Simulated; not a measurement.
# SrHfO3, LDA: a self-consistent calculation at fixed positions

Program: an electronic-structure code (development build), plane waves with its own PAW datasets. The cell is disordered. It was generated, and needn't be a real material.

## Input

Lengths are in Å, energies in eV and positions fractional. Keys for the starting density, mixing and convergence are left out.

```yaml
crystal:
  lattice:
    - [3.5094, -0.304143, 0.442373]
    - [-0.589855, 5.161398, 0.240548]
    - [-0.545532, 1.382911, 4.240131]
  atoms:
    - { symbol: Sr, position: [0.918901, 0.825286, 0.966968] }
    - { symbol: Hf, position: [0.500715, 0.073581, 0.365741] }
    - { symbol: O, position: [0.070591, 0.301874, 0.529037] }
    - { symbol: O, position: [0.31132, 0.484943, 0.145959] }
    - { symbol: O, position: [0.083455, 0.335616, 0.892704] }
kpoints:
  mp_grid: { grid: [5, 4, 4], shift: [0.5, 0.0, 0.5] }
magnetization:
  spin_polarized: false
scf:
  occupations: { method: fermi_dirac }
  lower_state_search: "off"
hamiltonian:
  pseudopotentials: { kind: paw }
  xc: lda
basis:
  ecutwfc: 420
```

## Result

- Free energy: -20580.4429 eV per cell, -4116.0886 eV per atom (its zero depends on the PAW datasets)
- Energy extrapolated to zero smearing: -20580.3839 eV per cell
- Valence electrons: 54
- k-points at the start of the run: 40
- Spin: not polarised

Electrons near each atom are the smooth valence density's integral over a sphere (radii in Å: Sr 1.40, Hf 1.40, O 0.95). The spheres may overlap, only waves up to 11 Å⁻¹ are summed, and the values aren't ionic charges.

| Atom | Electrons |
|---|---|
| Sr 1 | 8.36 |
| Hf 2 | 23.86 |
| O 3 | 5.52 |
| O 4 | 5.57 |
| O 5 | 5.46 |

Long-wave Fourier components of the smooth valence density, as its integral over the cell times exp(-iG·r), in electrons:

| h k l | d, Å | Re | Im |
|---|---|---|---|
| 0 1 0 | 4.754 | 12.8 | -13.4 |
| 0 0 1 | 4.183 | -5.31 | -13.9 |
| 0 1 1 | 3.929 | -17.3 | 1.55 |
| 1 0 0 | 3.481 | -7.47 | -6.01 |
| 1 -1 0 | 3.111 | -9.27 | 2.22 |
| 1 -1 -1 | 2.774 | 19.1 | -6.25 |
| 1 0 1 | 2.736 | 10.6 | 16.7 |
| 0 1 -1 | 2.692 | -7.04 | 17.9 |
| 1 0 -1 | 2.619 | 13.6 | -16.7 |
| 1 1 0 | 2.580 | -18.8 | 9.90 |
| 0 2 1 | 2.493 | -15.9 | -0.22 |
| 1 1 1 | 2.464 | 18.2 | 8.86 |
| 0 2 0 | 2.377 | 5.91 | -3.09 |
| 1 -1 1 | 2.288 | 6.82 | 12.3 |

This state isn't known to be the ground state.
